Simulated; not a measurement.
# Y2Si2O7N, r2SCAN: a self-consistent calculation at fixed positions

Program: an electronic-structure code (development build), plane waves with its own PAW datasets. The cell is a crystal's, with a point defect. It was generated, and needn't be a real material.

## Input

Lengths are in Å, energies in eV and positions fractional. Keys for the starting density, mixing and convergence are left out.

```yaml
crystal:
  lattice:
    - [3.479192, 4.552488, 0.032454]
    - [3.484422, -4.556497, 0.040748]
    - [0.922908, 0.003716, -4.592946]
  atoms:
    - { symbol: "Y", position: [0.319959, 0.677976, 0.983791] }
    - { symbol: "Y", position: [0.703571, 0.317976, 0.991241] }
    - { symbol: Si, position: [0.223717, 0.229301, 0.587998] }
    - { symbol: Si, position: [0.792888, 0.779851, 0.409565] }
    - { symbol: O, position: [0.020031, 0.996281, 0.479691] }
    - { symbol: O, position: [0.36732, 0.373507, 0.260323] }
    - { symbol: O, position: [0.632941, 0.617408, 0.72661] }
    - { symbol: O, position: [0.375863, 0.087618, 0.774976] }
    - { symbol: O, position: [0.926313, 0.612916, 0.224515] }
    - { symbol: O, position: [0.643823, 0.919343, 0.195447] }
    - { symbol: O, position: [0.071485, 0.372001, 0.778775] }
    - { symbol: "N", position: [0.635687, 0.050225, 0.539593] }
kpoints:
  mp_grid: { grid: [4, 4, 4], shift: [0.5, 0.0, 0.5] }
magnetization:
  spin_polarized: false
scf:
  occupations: { method: cold, width: 0.2098 }
  lower_state_search: "off"
hamiltonian:
  pseudopotentials: { kind: paw }
  xc: r2scan
basis:
  ecutwfc: 500
```

## Result

- Free energy: -13375.1940 eV per cell, -1114.5995 eV per atom (its zero depends on the PAW datasets)
- Energy extrapolated to zero smearing: -13375.1871 eV per cell
- Valence electrons: 77
- k-points at the start of the run: 32
- Spin: not polarised

Electrons near each atom are the smooth valence density's integral over a sphere (radii in Å: Y 1.40, Si 1.40, O 0.95, N 1.02). The spheres may overlap, only waves up to 11 Å⁻¹ are summed, and the values aren't ionic charges.

| Atom | Electrons |
|---|---|
| Y 1 | 8.96 |
| Y 2 | 9.03 |
| Si 3 | 6.93 |
| Si 4 | 6.92 |
| O 5 | 5.96 |
| O 6 | 5.89 |
| O 7 | 5.91 |
| O 8 | 5.86 |
| O 9 | 5.88 |
| O 10 | 5.83 |
| O 11 | 5.92 |
| N 12 | 4.54 |

Long-wave Fourier components of the smooth valence density, as its integral over the cell times exp(-iG·r), in electrons:

| h k l | d, Å | Re | Im |
|---|---|---|---|
| 0 1 0 | 5.474 | -3.11 | -2.26 |
| 1 0 0 | 5.466 | -7.02 | 3.72 |
| 0 0 1 | 4.602 | 5.41 | 1.65 |
| 1 -1 0 | 4.554 | 0.41 | 2.04 |
| 1 0 1 | 3.814 | -2.00 | -3.73 |
| 0 1 1 | 3.812 | -6.53 | 1.13 |
| 1 1 0 | 3.421 | -5.80 | 2.55 |
| 0 1 -1 | 3.291 | -17.3 | 0.86 |
| 1 0 -1 | 3.286 | -10.8 | 0.83 |
| 1 -1 1 | 3.240 | -13.6 | -1.30 |
| 1 -1 -1 | 3.234 | -13.0 | 2.69 |
| 1 1 1 | 3.030 | 19.1 | -2.64 |
| 1 -2 0 | 2.777 | 3.35 | -0.43 |
| 2 -1 0 | 2.774 | 4.17 | -5.15 |

This state isn't known to be the ground state.
